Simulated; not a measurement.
# Yb2Br4, PBE: a self-consistent calculation at fixed positions

Program: an electronic-structure code (development build), plane waves with its own PAW datasets. The cell is strained, with displaced atoms. It was generated, and needn't be a real material.

## Input

Lengths are in Å, energies in eV and positions fractional. Keys for the starting density, mixing and convergence are left out.

```yaml
crystal:
  lattice:
    - [6.573984, -0.001518, -0.014157]
    - [-0.001587, 6.87667, 0.010868]
    - [-0.009332, 0.006853, 4.366998]
  atoms:
    - { symbol: Yb, position: [0.995409, 0.016158, 0.991769] }
    - { symbol: Yb, position: [0.492853, 0.529458, 0.50495] }
    - { symbol: Br, position: [0.277434, 0.312285, 0.013551] }
    - { symbol: Br, position: [0.767229, 0.647166, 0.004264] }
    - { symbol: Br, position: [0.752834, 0.147539, 0.558039] }
    - { symbol: Br, position: [0.244264, 0.867659, 0.507351] }
kpoints:
  mp_grid: { grid: [3, 3, 4], shift: [0.5, 0.0, 0.5] }
magnetization:
  spin_polarized: false
scf:
  occupations: { method: fermi_dirac, width: 0.0115 }
  lower_state_search: "off"
hamiltonian:
  pseudopotentials: { kind: paw }
  xc: pbe
basis:
  ecutwfc: 420
```

## Result

- Free energy: -38733.8130 eV per cell, -6455.6355 eV per atom (its zero depends on the PAW datasets)
- Energy extrapolated to zero smearing: -38733.8130 eV per cell
- Valence electrons: 76
- k-points at the start of the run: 18
- Spin: not polarised

Electrons near each atom are the smooth valence density's integral over a sphere (radii in Å: Yb 1.40, Br 1.40). The spheres may overlap, only waves up to 11 Å⁻¹ are summed, and the values aren't ionic charges.

| Atom | Electrons |
|---|---|
| Yb 1 | 22.13 |
| Yb 2 | 22.03 |
| Br 3 | 6.15 |
| Br 4 | 6.13 |
| Br 5 | 6.17 |
| Br 6 | 6.15 |

Long-wave Fourier components of the smooth valence density, as the integral over the cell of the density times exp(-iG·r), in electrons:

| h k l | d, Å | Re | Im |
|---|---|---|---|
| 0 1 0 | 6.877 | 2.04 | 0.66 |
| 1 0 0 | 6.574 | -0.01 | -0.28 |
| 1 -1 0 | 4.753 | 40.3 | 4.43 |
| 1 1 0 | 4.751 | 39.1 | -4.45 |
| 0 0 1 | 4.367 | 0.30 | 3.02 |
| 0 1 1 | 3.692 | 28.2 | -4.12 |
| 0 1 -1 | 3.681 | 26.7 | -7.25 |
| 1 0 -1 | 3.645 | 37.3 | 1.16 |
| 1 0 1 | 3.630 | 34.4 | 2.11 |
| 0 2 0 | 3.438 | 29.1 | -10.8 |
| 2 0 0 | 3.287 | 21.5 | 4.28 |
| 1 -1 -1 | 3.224 | 11.5 | -2.84 |
| 1 1 -1 | 3.216 | -10.1 | -1.28 |
| 1 1 1 | 3.214 | -10.8 | 4.35 |

This state isn't known to be the ground state.
